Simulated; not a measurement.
# Mn2VGa, r2SCAN: a self-consistent calculation at fixed positions

Program: an electronic-structure code (development build), plane waves with its own PAW datasets. The cell is disordered. It was generated, and needn't be a real material.

## Input

Lengths are in Å, energies in eV and positions fractional. Keys for the starting density, mixing and convergence are left out.

```yaml
crystal:
  lattice:
    - [4.183011, -0.863038, 0.603515]
    - [-0.198651, 4.066742, -0.433484]
    - [0.230907, 1.030575, 3.670175]
  atoms:
    - { symbol: Mn, position: [0.104661, 0.901104, 0.688937] }
    - { symbol: Mn, position: [0.699652, 0.240009, 0.611256] }
    - { symbol: V, position: [0.275918, 0.402694, 0.057813] }
    - { symbol: Ga, position: [0.734311, 0.801741, 0.262781] }
kpoints:
  mp_grid: { grid: [5, 5, 5], shift: [0.5, 0.5, 0.5] }
magnetization:
  spin_polarized: false
scf:
  occupations: { method: gaussian, width: 0.0774 }
  lower_state_search: "off"
hamiltonian:
  pseudopotentials: { kind: paw }
  xc: r2scan
basis:
  ecutwfc: 500
```

## Result

- Free energy: -14511.3129 eV per cell, -3627.8282 eV per atom (its zero depends on the PAW datasets)
- Energy extrapolated to zero smearing: -14511.3026 eV per cell
- Valence electrons: 56
- k-points at the start of the run: 63
- Spin: not polarised

Electrons near each atom are the smooth valence density's integral over a sphere (radii in Å: Mn 1.40, V 1.40, Ga 1.40). The spheres may overlap, only waves up to 11 Å⁻¹ are summed, and the values aren't ionic charges.

| Atom | Electrons |
|---|---|
| Mn 1 | 14.60 |
| Mn 2 | 14.53 |
| V 3 | 11.91 |
| Ga 4 | 12.43 |

Long-wave Fourier components of the smooth valence density, as the integral over the cell of the density times exp(-iG·r), in electrons:

| h k l | d, Å | Re | Im |
|---|---|---|---|
| 1 0 0 | 4.088 | 3.19 | 4.72 |
| 0 1 0 | 3.866 | 5.77 | -0.81 |
| 0 0 1 | 3.699 | -5.26 | 4.92 |
| 1 -1 0 | 3.333 | 7.54 | -3.09 |
| 1 0 1 | 3.047 | 3.96 | -6.72 |
| 0 1 1 | 3.004 | -2.25 | 8.37 |
| 1 0 -1 | 2.514 | -6.77 | -18.0 |
| 1 -1 -1 | 2.506 | -4.91 | 21.9 |
| 1 1 0 | 2.474 | 6.46 | 11.2 |
| 1 -1 1 | 2.446 | 24.0 | -2.94 |
| 0 1 -1 | 2.431 | -15.7 | -5.98 |
| 1 1 1 | 2.343 | -9.38 | 24.9 |
| 2 -1 0 | 2.072 | 1.37 | -12.2 |
| 2 0 0 | 2.044 | -16.6 | -11.4 |

This state isn't known to be the ground state. Spin polarisation was switched off, and a magnetic state may lie much lower.
